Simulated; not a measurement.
# Al3Pd3Ge2Ni, r2SCAN0: a self-consistent calculation at fixed positions

Program: an electronic-structure code (development build), plane waves with its own PAW datasets. The cell is a known structure type with other elements put in, at an estimated volume. It was generated, and needn't be a real material.

## Input

Lengths are in Å, energies in eV and positions fractional. Keys for the starting density, mixing and convergence are left out.

```yaml
crystal:
  lattice:
    - [3.16036, 5.473904, 0.0]
    - [-3.16036, 5.473904, 0.0]
    - [0.0, 0.0, 3.781189]
  atoms:
    - { symbol: Al, position: [0.2268, 0.7732, 0.5] }
    - { symbol: Al, position: [0.7732, 0.0, 0.5] }
    - { symbol: Al, position: [0.0, 0.2268, 0.5] }
    - { symbol: Pd, position: [0.5963, 0.4037, 0.0] }
    - { symbol: Pd, position: [0.4037, 0.0, 0.0] }
    - { symbol: Pd, position: [0.0, 0.5963, 0.0] }
    - { symbol: Ge, position: [0.33333, 0.33334, 0.5] }
    - { symbol: Ge, position: [0.66667, 0.66666, 0.5] }
    - { symbol: Ni, position: [0.0, 0.0, 0.0] }
kpoints:
  mp_grid: { grid: [2, 2, 3], shift: [0, 0, 0] }
magnetization:
  spin_polarized: false
scf:
  occupations: { method: fermi_dirac, width: 0.039 }
hamiltonian:
  pseudopotentials: { kind: paw }
  xc: r2scan0
basis:
  ecutwfc: 500
```

## Result

The hybrid ran on the mesh above. Its free energy and density were then corrected to a 4×4×5 mesh, by adding the change that an r2SCAN run showed between the two meshes.

- Free energy: -37022.5888 eV per cell, -4113.6210 eV per atom (its zero depends on the PAW datasets)
- Valence electrons: 109
- k-points at the start of the run: 4
- Spin: not polarised

Electrons near each atom are the smooth valence density's integral over a sphere (radii in Å: Al 1.40, Pd 1.40, Ge 1.40, Ni 1.38). The spheres may overlap, only waves up to 11 Å⁻¹ are summed, and the values aren't ionic charges.

| Atom | Electrons |
|---|---|
| Al 1 | 2.48 |
| Al 2 | 2.48 |
| Al 3 | 2.48 |
| Pd 4 | 17.43 |
| Pd 5 | 17.43 |
| Pd 6 | 17.43 |
| Ge 7 | 13.15 |
| Ge 8 | 13.15 |
| Ni 9 | 18.28 |

Long-wave Fourier components of the smooth valence density, as its integral over the cell times exp(-iG·r), in electrons:

| h k l | d, Å | Re | Im |
|---|---|---|---|
| 1 1 0 | 5.474 | -3.42 | 0.00 |
| 0 1 0 | 5.474 | -3.42 | 0.00 |
| 1 0 0 | 5.474 | -3.42 | 0.00 |
| 0 0 1 | 3.781 | 31.1 | 0.00 |
| 1 2 0 | 3.160 | 17.9 | -24.3 |
| 2 1 0 | 3.160 | 17.9 | 24.3 |
| 1 -1 0 | 3.160 | 17.9 | -24.3 |
| 0 1 1 | 3.111 | 15.3 | 0.00 |
| 0 1 -1 | 3.111 | 15.3 | 0.00 |
| 1 0 1 | 3.111 | 15.3 | 0.00 |
| 1 0 -1 | 3.111 | 15.3 | 0.00 |
| 1 1 1 | 3.111 | 15.3 | 0.00 |
| 1 1 -1 | 3.111 | 15.3 | 0.00 |
| 2 2 0 | 2.737 | 22.2 | 0.00 |

This state isn't known to be the ground state.
